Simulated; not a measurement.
# Sc2HgAuSi2, LDA with spin-orbit coupling: a self-consistent calculation at fixed positions

Program: an electronic-structure code (development build), plane waves with its own PAW datasets. The cell is a crystal's, with a point defect. It was generated, and needn't be a real material.

## Input

Lengths are in Å, energies in eV and positions fractional. Keys for the starting density, mixing and convergence are left out.

```yaml
crystal:
  lattice:
    - [4.1804, 0.035489, 0.137295]
    - [-2.059466, 3.793686, -0.27276]
    - [0.221752, -0.380672, 6.766838]
  atoms:
    - { symbol: Sc, position: [0.996043, 0.916829, 0.506826] }
    - { symbol: Hg, position: [0.6401, 0.31303, 0.21493] }
    - { symbol: Au, position: [0.597328, 0.315706, 0.771695] }
    - { symbol: Sc, position: [0.004504, 0.01182, 0.98847] }
    - { symbol: Si, position: [0.320217, 0.639286, 0.28409] }
    - { symbol: Si, position: [0.320633, 0.628768, 0.699767] }
kpoints:
  mp_grid: { grid: [5, 5, 3], shift: [0.0, 0.0, 0.0] }
magnetization:
  noncollinear: true
  spin_orbit: true
scf:
  occupations: { method: fermi_dirac }
hamiltonian:
  pseudopotentials: { kind: paw_fr }
  xc: lda
basis:
  ecutwfc: 420
```

## Result

- Free energy: -31860.7696 eV per cell, -5310.1283 eV per atom (its zero depends on the PAW datasets)
- Energy extrapolated to zero smearing: -31860.7071 eV per cell
- Valence electrons: 69
- k-points at the start of the run: 38
- Spin: spinor wavefunctions, with every site's spin moment under 0.01 μB

Electrons near each atom are the smooth valence density's integral over a sphere (radii in Å: Sc 1.40, Hg 1.40, Au 1.40, Si 1.40). The spheres may overlap, only waves up to 11 Å⁻¹ are summed, and the values aren't ionic charges.

| Atom | Electrons |
|---|---|
| Sc 1 | 9.73 |
| Hg 2 | 19.01 |
| Au 3 | 18.17 |
| Sc 4 | 9.65 |
| Si 5 | 3.58 |
| Si 6 | 3.61 |

Long-wave Fourier components of the smooth valence density, as its integral over the cell times exp(-iG·r), in electrons:

| h k l | d, Å | Re | Im |
|---|---|---|---|
| 0 0 1 | 6.726 | 4.61 | 0.41 |
| 0 1 0 | 3.793 | 0.39 | -20.3 |
| 1 0 0 | 3.691 | -7.08 | 15.8 |
| 1 -1 0 | 3.623 | 3.06 | -26.0 |
| 0 1 -1 | 3.472 | 0.20 | -9.96 |
| 0 0 2 | 3.363 | -13.3 | -2.20 |
| 1 -1 1 | 3.348 | 0.25 | 3.23 |
| 1 0 1 | 3.243 | -0.12 | 2.42 |
| 1 0 -1 | 3.228 | -5.84 | 4.55 |
| 0 1 1 | 3.158 | -1.13 | -7.77 |
| 1 -1 -1 | 3.051 | -1.28 | -5.45 |
| 0 1 -2 | 2.667 | 20.7 | 18.8 |
| 1 -1 2 | 2.613 | 15.7 | 16.9 |
| 1 0 2 | 2.493 | 26.3 | -10.7 |

This state isn't known to be the ground state.
